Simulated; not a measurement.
# CaNbO3, LDA with spin-orbit coupling: a self-consistent calculation at fixed positions

Program: an electronic-structure code (development build), plane waves with its own PAW datasets. The cell is a known structure type with other elements put in, at an estimated volume. It was generated, and needn't be a real material.

## Input

Lengths are in Å, energies in eV and positions fractional. Keys for the starting density, mixing and convergence are left out.

```yaml
crystal:
  lattice:
    - [3.98337, 0.0, 0.0]
    - [0.0, 3.98337, 0.0]
    - [0.0, 0.0, 3.98337]
  atoms:
    - { symbol: Ca, position: [0.0, 0.0, 0.0] }
    - { symbol: Nb, position: [0.5, 0.5, 0.5], spin: 1, spin_axis: [0.0, 0.0, 1.0] }
    - { symbol: O, position: [0.5, 0.5, 0.0] }
    - { symbol: O, position: [0.0, 0.5, 0.5] }
    - { symbol: O, position: [0.5, 0.0, 0.5] }
kpoints:
  mp_grid: { grid: [5, 5, 5], shift: [0.0, 0.0, 0.0] }
magnetization:
  noncollinear: true
  spin_orbit: true
scf:
  occupations: { method: fermi_dirac }
hamiltonian:
  pseudopotentials: { kind: paw_fr }
  xc: lda
basis:
  ecutwfc: 420
```

## Result

- Free energy: -7888.6130 eV per cell, -1577.7226 eV per atom (its zero depends on the PAW datasets)
- Energy extrapolated to zero smearing: -7888.5812 eV per cell
- Valence electrons: 41
- k-points at the start of the run: 18
- Spin: spinor wavefunctions, with every site's spin moment under 0.01 μB

Electrons near each atom are the smooth valence density's integral over a sphere (radii in Å: Ca 1.40, Nb 1.40, O 0.95). The spheres may overlap, only waves up to 11 Å⁻¹ are summed, and the values aren't ionic charges.

| Atom | Electrons |
|---|---|
| Ca 1 | 8.33 |
| Nb 2 | 12.25 |
| O 3 | 5.74 |
| O 4 | 5.74 |
| O 5 | 5.74 |

Long-wave Fourier components of the smooth valence density, as the integral over the cell of the density times exp(-iG·r), in electrons:

| h k l | d, Å | Re | Im |
|---|---|---|---|
| 0 0 1 | 3.983 | -6.99 | 0.00 |
| 0 1 0 | 3.983 | -6.99 | 0.00 |
| 1 0 0 | 3.983 | -6.99 | 0.00 |
| 0 1 1 | 2.817 | 7.23 | 0.00 |
| 0 1 -1 | 2.817 | 7.23 | 0.00 |
| 1 0 1 | 2.817 | 7.23 | 0.00 |
| 1 0 -1 | 2.817 | 7.23 | 0.00 |
| 1 1 0 | 2.817 | 7.23 | 0.00 |
| 1 -1 0 | 2.817 | 7.23 | 0.00 |
| 1 1 1 | 2.300 | 10.3 | 0.00 |
| 1 1 -1 | 2.300 | 10.3 | 0.00 |
| 1 -1 1 | 2.300 | 10.3 | 0.00 |
| 1 -1 -1 | 2.300 | 10.3 | 0.00 |
| 0 0 2 | 1.992 | 16.2 | 0.00 |

This state isn't known to be the ground state.
